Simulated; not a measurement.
# Ge8Na4Ca4, a composed functional: a self-consistent calculation at fixed positions

Program: an electronic-structure code (development build), plane waves with its own PAW datasets. The cell is a known structure type with other elements put in, at an estimated volume. It was generated, and needn't be a real material.

## Input

Lengths are in Å, energies in eV and positions fractional. Keys for the starting density, mixing and convergence are left out.

```yaml
crystal:
  lattice:
    - [8.419324, 0.0, 0.0]
    - [0.0, 4.100117, 0.0]
    - [0.0, 0.0, 11.236198]
  atoms:
    - { symbol: Ge, position: [0.66, 0.25, 0.677] }
    - { symbol: Ge, position: [0.84, 0.75, 0.177] }
    - { symbol: Ge, position: [0.16, 0.25, 0.823] }
    - { symbol: Ge, position: [0.34, 0.75, 0.323] }
    - { symbol: Na, position: [0.995, 0.25, 0.617] }
    - { symbol: Na, position: [0.505, 0.75, 0.117] }
    - { symbol: Na, position: [0.495, 0.25, 0.883] }
    - { symbol: Na, position: [0.005, 0.75, 0.383] }
    - { symbol: Ge, position: [0.227, 0.25, 0.437] }
    - { symbol: Ge, position: [0.273, 0.75, 0.937] }
    - { symbol: Ge, position: [0.727, 0.25, 0.063] }
    - { symbol: Ge, position: [0.773, 0.75, 0.563] }
    - { symbol: Ca, position: [0.135, 0.25, 0.135] }
    - { symbol: Ca, position: [0.365, 0.75, 0.635] }
    - { symbol: Ca, position: [0.635, 0.25, 0.365] }
    - { symbol: Ca, position: [0.865, 0.75, 0.865] }
kpoints:
  mp_grid: { grid: [2, 5, 2], shift: [0.0, 0.0, 0.0] }
magnetization:
  spin_polarized: false
scf:
  occupations: { method: fermi_dirac }
  lower_state_search: "off"
hamiltonian:
  pseudopotentials: { kind: paw }
  xc: { exchange: r2scan, correlation: pbe }
basis:
  ecutwfc: 500
```

## Result

- Free energy: -47666.0002 eV per cell, -2979.1250 eV per atom (its zero depends on the PAW datasets)
- Energy extrapolated to zero smearing: -47665.9009 eV per cell
- Valence electrons: 188
- k-points at the start of the run: 12
- Spin: not polarised

Electrons near each atom are the smooth valence density's integral over a sphere (radii in Å: Ge 1.40, Na 1.40, Ca 1.40). The spheres may overlap, only waves up to 11 Å⁻¹ are summed, and the values aren't ionic charges.

| Atom | Electrons |
|---|---|
| Ge 1 | 12.93 |
| Ge 2 | 12.93 |
| Ge 3 | 12.93 |
| Ge 4 | 12.93 |
| Na 5 | 8.44 |
| Na 6 | 8.44 |
| Na 7 | 8.44 |
| Na 8 | 8.44 |
| Ge 9 | 12.96 |
| Ge 10 | 12.96 |
| Ge 11 | 12.96 |
| Ge 12 | 12.96 |
| Ca 13 | 8.33 |
| Ca 14 | 8.33 |
| Ca 15 | 8.33 |
| Ca 16 | 8.33 |

Long-wave Fourier components of the smooth valence density, as its integral over the cell times exp(-iG·r), in electrons:

| h k l | d, Å | Re | Im |
|---|---|---|---|
| 1 0 1 | 6.738 | -4.19 | 0.00 |
| 1 0 -1 | 6.738 | -4.19 | 0.00 |
| 0 0 2 | 5.618 | 3.94 | 0.00 |
| 1 0 2 | 4.673 | 43.9 | 0.00 |
| 1 0 -2 | 4.673 | -43.9 | 0.00 |
| 2 0 0 | 4.210 | -36.6 | 0.00 |
| 2 0 1 | 3.942 | 9.63 | 0.00 |
| 2 0 -1 | 3.942 | -9.63 | 0.00 |
| 0 1 1 | 3.852 | 22.6 | 0.00 |
| 0 1 -1 | 3.852 | -22.6 | 0.00 |
| 1 1 1 | 3.503 | 10.1 | 0.00 |
| 1 1 -1 | 3.503 | 10.1 | 0.00 |
| 1 -1 1 | 3.503 | -10.1 | 0.00 |
| 1 -1 -1 | 3.503 | -10.1 | 0.00 |

This state isn't known to be the ground state.
